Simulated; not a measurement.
# Mg2Pb2Li4, a composed functional: a self-consistent calculation at fixed positions

Program: an electronic-structure code (development build), plane waves with its own PAW datasets. The cell is disordered. It was generated, and needn't be a real material.

## Input

Lengths are in Å, energies in eV and positions fractional. Keys for the starting density, mixing and convergence are left out.

```yaml
crystal:
  lattice:
    - [5.418509, 0.611005, -0.778055]
    - [0.212127, 5.950166, -0.012696]
    - [-0.689953, -0.021924, 5.010529]
  atoms:
    - { symbol: Mg, position: [0.557042, 0.015418, 0.069912] }
    - { symbol: Mg, position: [0.031909, 0.035587, 0.438747] }
    - { symbol: Pb, position: [0.67873, 0.534452, 0.163651] }
    - { symbol: Pb, position: [0.512386, 0.76525, 0.590004] }
    - { symbol: Li, position: [0.801408, 0.346167, 0.714829] }
    - { symbol: Li, position: [0.263113, 0.34903, 0.255284] }
    - { symbol: Li, position: [0.280729, 0.405307, 0.760681] }
    - { symbol: Li, position: [0.038284, 0.746961, 0.01997] }
kpoints:
  mp_grid: { grid: [4, 3, 4], shift: [0.5, 0.5, 0.0] }
magnetization:
  spin_polarized: false
scf:
  occupations: { method: fermi_dirac, width: 0.0112 }
  lower_state_search: "off"
hamiltonian:
  pseudopotentials: { kind: paw }
  xc:
    exchange: { pbe: { weight: 1.0, kappa: 0.537, mu: 0.121 } }
    correlation: { pbe: { weight: 1.0, beta: 0.0531 } }
basis:
  ecutwfc: 420
```

## Result

- Free energy: -28108.6529 eV per cell, -3513.5816 eV per atom (its zero depends on the PAW datasets)
- Energy extrapolated to zero smearing: -28108.6522 eV per cell
- Valence electrons: 60
- k-points at the start of the run: 24
- Spin: not polarised

Electrons near each atom are the smooth valence density's integral over a sphere (radii in Å: Mg 1.40, Pb 1.40, Li 1.40). The spheres may overlap, only waves up to 11 Å⁻¹ are summed, and the values aren't ionic charges.

| Atom | Electrons |
|---|---|
| Mg 1 | 9.00 |
| Mg 2 | 8.94 |
| Pb 3 | 12.22 |
| Pb 4 | 12.22 |
| Li 5 | 2.77 |
| Li 6 | 2.74 |
| Li 7 | 2.77 |
| Li 8 | 2.67 |

Long-wave Fourier components of the smooth valence density, as the integral over the cell of the density times exp(-iG·r), in electrons:

| h k l | d, Å | Re | Im |
|---|---|---|---|
| 0 1 0 | 5.887 | 2.19 | 8.22 |
| 1 0 0 | 5.237 | -13.0 | 9.14 |
| 0 0 1 | 4.861 | -1.80 | -8.26 |
| 1 1 0 | 4.239 | -0.10 | -15.4 |
| 1 0 -1 | 4.185 | -11.8 | 8.22 |
| 0 1 1 | 3.806 | -8.08 | -3.04 |
| 0 1 -1 | 3.694 | -2.47 | -3.68 |
| 1 -1 0 | 3.652 | 6.36 | 4.02 |
| 1 1 -1 | 3.571 | -8.99 | 11.6 |
| 1 -1 -1 | 3.271 | -1.31 | -4.19 |
| 1 0 1 | 3.155 | -1.65 | 4.92 |
| 0 2 0 | 2.944 | 10.3 | -1.03 |
| 1 1 1 | 2.917 | -10.3 | 9.79 |
| 1 2 0 | 2.747 | 5.67 | 4.15 |

This state isn't known to be the ground state.
